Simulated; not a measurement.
# Pb4O4H4I4, a composed functional: a self-consistent calculation at fixed positions

Program: an electronic-structure code (development build), plane waves with its own PAW datasets. The cell matches entry 9017629 of the Crystallography Open Database, at 0.987 times its volume per atom.

## Input

Lengths are in Å, energies in eV and positions fractional. Keys for the starting density, mixing and convergence are left out.

```yaml
crystal:
  lattice:
    - [7.790605, 0.0, 0.0]
    - [0.0, 4.192513, 0.0]
    - [0.0, 0.0, 10.427168]
  atoms:
    - { symbol: Pb, position: [0.8194, 0.25, 0.58142] }
    - { symbol: Pb, position: [0.6806, 0.75, 0.08142] }
    - { symbol: Pb, position: [0.3194, 0.25, 0.91858] }
    - { symbol: Pb, position: [0.1806, 0.75, 0.41858] }
    - { symbol: O, position: [0.881, 0.75, 0.473] }
    - { symbol: O, position: [0.619, 0.25, 0.973] }
    - { symbol: O, position: [0.381, 0.75, 0.027] }
    - { symbol: O, position: [0.119, 0.25, 0.527] }
    - { symbol: H, position: [0.76, 0.75, 0.41] }
    - { symbol: H, position: [0.74, 0.25, 0.91] }
    - { symbol: H, position: [0.26, 0.75, 0.09] }
    - { symbol: H, position: [0.24, 0.25, 0.59] }
    - { symbol: I, position: [0.5471, 0.25, 0.3206] }
    - { symbol: I, position: [0.9529, 0.75, 0.8206] }
    - { symbol: I, position: [0.0471, 0.25, 0.1794] }
    - { symbol: I, position: [0.4529, 0.75, 0.6794] }
kpoints:
  mp_grid: { grid: [3, 4, 2], shift: [0.0, 0.5, 0.5] }
magnetization:
  spin_polarized: false
scf:
  occupations: { method: methfessel_paxton, width: 0.0199 }
  lower_state_search: "off"
hamiltonian:
  pseudopotentials: { kind: paw }
  xc: { exchange: r2scan, correlation: pbe }
basis:
  ecutwfc: 500
```

## Result

- Free energy: -80129.2935 eV per cell, -5008.0808 eV per atom (its zero depends on the PAW datasets)
- Energy extrapolated to zero smearing: -80129.2935 eV per cell
- Valence electrons: 152
- k-points at the start of the run: 4
- Spin: not polarised

Electrons near each atom are the smooth valence density's integral over a sphere (radii in Å: Pb 1.40, O 0.95, H 0.66, I 1.40). The spheres may overlap, only waves up to 11 Å⁻¹ are summed, and the values aren't ionic charges.

| Atom | Electrons |
|---|---|
| Pb 1 | 11.80 |
| Pb 2 | 11.80 |
| Pb 3 | 11.80 |
| Pb 4 | 11.80 |
| O 5 | 5.71 |
| O 6 | 5.71 |
| O 7 | 5.71 |
| O 8 | 5.71 |
| H 9 | 0.70 |
| H 10 | 0.70 |
| H 11 | 0.70 |
| H 12 | 0.70 |
| I 13 | 15.11 |
| I 14 | 15.11 |
| I 15 | 15.11 |
| I 16 | 15.11 |

Long-wave Fourier components of the smooth valence density, as its integral over the cell times exp(-iG·r), in electrons:

| h k l | d, Å | Re | Im |
|---|---|---|---|
| 1 0 1 | 6.241 | -9.29 | 0.00 |
| 1 0 -1 | 6.241 | -9.29 | 0.00 |
| 0 0 2 | 5.214 | 9.14 | 0.00 |
| 1 0 2 | 4.333 | 11.8 | 0.00 |
| 1 0 -2 | 4.333 | -11.8 | 0.00 |
| 2 0 0 | 3.895 | 15.8 | 0.00 |
| 0 1 1 | 3.890 | -21.4 | 0.00 |
| 0 1 -1 | 3.890 | 21.4 | 0.00 |
| 2 0 1 | 3.649 | -33.4 | 0.00 |
| 2 0 -1 | 3.649 | 33.4 | 0.00 |
| 1 1 1 | 3.480 | -17.5 | 0.00 |
| 1 1 -1 | 3.480 | -17.5 | 0.00 |
| 1 -1 1 | 3.480 | 17.5 | 0.00 |
| 1 -1 -1 | 3.480 | 17.5 | 0.00 |

This state isn't known to be the ground state.
